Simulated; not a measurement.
# As2Sr2Ag2, PBEsol with spin-orbit coupling: a self-consistent calculation at fixed positions

Program: an electronic-structure code (development build), plane waves with its own PAW datasets. The cell is a known structure type with other elements put in, at an estimated volume. It was generated, and needn't be a real material.

## Input

Lengths are in Å, energies in eV and positions fractional. Keys for the starting density, mixing and convergence are left out.

```yaml
crystal:
  lattice:
    - [4.433396, 0.0, 0.0]
    - [-2.216698, 3.839438, 0.0]
    - [0.0, 0.0, 8.275539]
  atoms:
    - { symbol: As, position: [0.3333, 0.6667, 0.25] }
    - { symbol: As, position: [0.6666, 0.3333, 0.75] }
    - { symbol: Sr, position: [0.0, 0.0, 0.0] }
    - { symbol: Sr, position: [0.0, 0.0, 0.5] }
    - { symbol: Ag, position: [0.3333, 0.6667, 0.75] }
    - { symbol: Ag, position: [0.6666, 0.3333, 0.25] }
kpoints:
  mp_grid: { grid: [5, 5, 2], shift: [0.0, 0.0, 0.5] }
magnetization:
  noncollinear: true
  spin_orbit: true
scf:
  occupations: { method: fermi_dirac }
hamiltonian:
  pseudopotentials: { kind: paw_fr }
  xc: pbesol
basis:
  ecutwfc: 420
```

## Result

- Free energy: -31665.7826 eV per cell, -5277.6304 eV per atom (its zero depends on the PAW datasets)
- Energy extrapolated to zero smearing: -31665.7719 eV per cell
- Valence electrons: 88
- k-points at the start of the run: 9
- Spin: spinor wavefunctions, with every site's spin moment under 0.01 μB

Electrons near each atom are the smooth valence density's integral over a sphere (radii in Å: As 1.40, Sr 1.40, Ag 1.40). The spheres may overlap, only waves up to 11 Å⁻¹ are summed, and the values aren't ionic charges.

| Atom | Electrons |
|---|---|
| As 1 | 14.21 |
| As 2 | 14.21 |
| Sr 3 | 8.06 |
| Sr 4 | 8.06 |
| Ag 5 | 18.24 |
| Ag 6 | 18.24 |

Long-wave Fourier components of the smooth valence density, as its integral over the cell times exp(-iG·r), in electrons:

| h k l | d, Å | Re | Im |
|---|---|---|---|
| 0 0 2 | 4.138 | -41.6 | 0.00 |
| 0 1 0 | 3.839 | -14.4 | 0.00 |
| 1 0 0 | 3.839 | -14.4 | -0.01 |
| 1 -1 0 | 3.839 | -14.4 | -0.01 |
| 0 1 1 | 3.483 | -4.88 | 0.00 |
| 0 1 -1 | 3.483 | 4.88 | 0.00 |
| 1 0 1 | 3.483 | 4.88 | 0.00 |
| 1 0 -1 | 3.483 | -4.88 | 0.00 |
| 1 -1 1 | 3.483 | -4.88 | 0.00 |
| 1 -1 -1 | 3.483 | 4.88 | 0.00 |
| 0 1 2 | 2.814 | 30.1 | 0.00 |
| 0 1 -2 | 2.814 | 30.1 | 0.00 |
| 1 0 2 | 2.814 | 30.2 | 0.01 |
| 1 0 -2 | 2.814 | 30.2 | 0.01 |

This state isn't known to be the ground state.
